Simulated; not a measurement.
# Zr4B8, PBE: a self-consistent calculation at fixed positions

Program: an electronic-structure code (development build), plane waves with its own PAW datasets. The cell is disordered. It was generated, and needn't be a real material.

## Input

Lengths are in Å, energies in eV and positions fractional. Keys for the starting density, mixing and convergence are left out.

```yaml
crystal:
  lattice:
    - [4.229287, -0.793619, 0.594739]
    - [-0.209252, 5.351082, 0.14717]
    - [-0.125991, 0.575672, 5.86444]
  atoms:
    - { symbol: Zr, position: [0.050475, 0.861573, 0.044341] }
    - { symbol: Zr, position: [0.792216, 0.440777, 0.817921] }
    - { symbol: Zr, position: [0.367377, 0.74727, 0.423669] }
    - { symbol: Zr, position: [0.551242, 0.287449, 0.409876] }
    - { symbol: B, position: [0.020933, 0.242784, 0.54467] }
    - { symbol: B, position: [0.07328, 0.937849, 0.654516] }
    - { symbol: B, position: [0.877407, 0.006998, 0.371115] }
    - { symbol: B, position: [0.605249, 0.058284, 0.108796] }
    - { symbol: B, position: [0.332008, 0.272776, 0.068715] }
    - { symbol: B, position: [0.683555, 0.974099, 0.65565] }
    - { symbol: B, position: [0.551533, 0.808566, 0.93559] }
    - { symbol: B, position: [0.080315, 0.396475, 0.255678] }
kpoints:
  mp_grid: { grid: [4, 4, 3], shift: [0.0, 0.0, 0.5] }
magnetization:
  spin_polarized: false
scf:
  occupations: { method: gaussian, width: 0.2457 }
  lower_state_search: "off"
hamiltonian:
  pseudopotentials: { kind: paw }
  xc: pbe
basis:
  ecutwfc: 420
```

## Result

- Free energy: -17977.9389 eV per cell, -1498.1616 eV per atom (its zero depends on the PAW datasets)
- Energy extrapolated to zero smearing: -17977.8575 eV per cell
- Valence electrons: 72
- k-points at the start of the run: 26
- Spin: not polarised

Electrons near each atom are the smooth valence density's integral over a sphere (radii in Å: Zr 1.40, B 1.15). The spheres may overlap, only waves up to 11 Å⁻¹ are summed, and the values aren't ionic charges.

| Atom | Electrons |
|---|---|
| Zr 1 | 10.67 |
| Zr 2 | 10.28 |
| Zr 3 | 10.61 |
| Zr 4 | 10.86 |
| B 5 | 3.59 |
| B 6 | 3.24 |
| B 7 | 3.35 |
| B 8 | 3.27 |
| B 9 | 3.08 |
| B 10 | 3.44 |
| B 11 | 3.08 |
| B 12 | 3.16 |

Long-wave Fourier components of the smooth valence density, as its integral over the cell times exp(-iG·r), in electrons:

| h k l | d, Å | Re | Im |
|---|---|---|---|
| 0 0 1 | 5.798 | -3.94 | -4.68 |
| 0 1 0 | 5.170 | 2.81 | 0.41 |
| 1 0 0 | 4.205 | -1.68 | 3.04 |
| 0 1 1 | 4.186 | 2.08 | 0.46 |
| 1 -1 0 | 3.711 | -6.30 | -8.29 |
| 1 0 1 | 3.634 | 1.96 | 7.59 |
| 0 1 -1 | 3.598 | 1.50 | 8.62 |
| 1 0 -1 | 3.213 | 17.8 | -2.38 |
| 1 -1 1 | 3.133 | 6.73 | -8.29 |
| 1 -1 -1 | 3.118 | 1.72 | -6.53 |
| 1 1 0 | 2.945 | 10.5 | -0.15 |
| 0 0 2 | 2.899 | 7.81 | 7.97 |
| 1 1 1 | 2.835 | 3.75 | -2.11 |
| 0 1 2 | 2.709 | 7.86 | -3.50 |

This state isn't known to be the ground state.
